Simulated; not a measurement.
# Os8, PBEsol with spin-orbit coupling: a self-consistent calculation at fixed positions

Program: an electronic-structure code (development build), plane waves with its own PAW datasets. The cell is strained, with displaced atoms. It was generated, and needn't be a real material.

## Input

Lengths are in Å, energies in eV and positions fractional. Keys for the starting density, mixing and convergence are left out.

```yaml
crystal:
  lattice:
    - [4.136099, 2.373194, 0.020058]
    - [-2.764179, 4.75813, 0.007942]
    - [0.012682, 0.014552, 4.334877]
  atoms:
    - { symbol: Os, position: [0.155665, 0.259241, 0.260513] }
    - { symbol: Os, position: [0.168009, 0.74783, 0.25282] }
    - { symbol: Os, position: [0.671887, 0.002323, 0.23275] }
    - { symbol: Os, position: [0.655546, 0.492134, 0.254678] }
    - { symbol: Os, position: [0.314128, 0.509215, 0.76578] }
    - { symbol: Os, position: [0.336556, 0.007149, 0.7491] }
    - { symbol: Os, position: [0.84079, 0.252165, 0.735795] }
    - { symbol: Os, position: [0.842344, 0.763523, 0.747785] }
kpoints:
  mp_grid: { grid: [4, 3, 4], shift: [0.0, 0.5, 0.5] }
magnetization:
  noncollinear: true
  spin_orbit: true
scf:
  occupations: { method: fermi_dirac }
hamiltonian:
  pseudopotentials: { kind: paw_fr }
  xc: pbesol
basis:
  ecutwfc: 420
```

## Result

- Free energy: -90237.8799 eV per cell, -11279.7350 eV per atom (its zero depends on the PAW datasets)
- Energy extrapolated to zero smearing: -90237.8025 eV per cell
- Valence electrons: 128
- k-points at the start of the run: 24
- Spin: spinor wavefunctions, with every site's spin moment under 0.01 μB

Electrons near each atom are the smooth valence density's integral over a sphere (radii in Å: Os 1.40). The spheres may overlap, only waves up to 11 Å⁻¹ are summed, and the values aren't ionic charges.

| Atom | Electrons |
|---|---|
| Os 1 | 15.21 |
| Os 2 | 15.18 |
| Os 3 | 15.15 |
| Os 4 | 15.11 |
| Os 5 | 15.19 |
| Os 6 | 15.13 |
| Os 7 | 15.21 |
| Os 8 | 15.15 |

Long-wave Fourier components of the smooth valence density, as its integral over the cell times exp(-iG·r), in electrons:

| h k l | d, Å | Re | Im |
|---|---|---|---|
| 0 1 0 | 5.503 | 0.02 | -0.70 |
| 1 0 0 | 4.768 | 2.51 | -1.09 |
| 0 0 1 | 4.335 | -0.18 | -0.01 |
| 1 -1 0 | 3.613 | -1.68 | 2.79 |
| 1 1 0 | 3.594 | 0.86 | 2.27 |
| 0 1 1 | 3.410 | -0.37 | 2.90 |
| 0 1 -1 | 3.400 | 1.13 | -0.24 |
| 1 0 1 | 3.221 | -0.64 | 1.22 |
| 1 0 -1 | 3.194 | -2.68 | -1.82 |
| 1 -1 1 | 2.782 | 0.20 | 0.71 |
| 1 1 1 | 2.778 | -0.75 | 0.53 |
| 1 -1 -1 | 2.769 | -0.29 | 1.72 |
| 1 1 -1 | 2.756 | 0.05 | 4.11 |
| 0 2 0 | 2.751 | 0.04 | 1.23 |

This state isn't known to be the ground state.
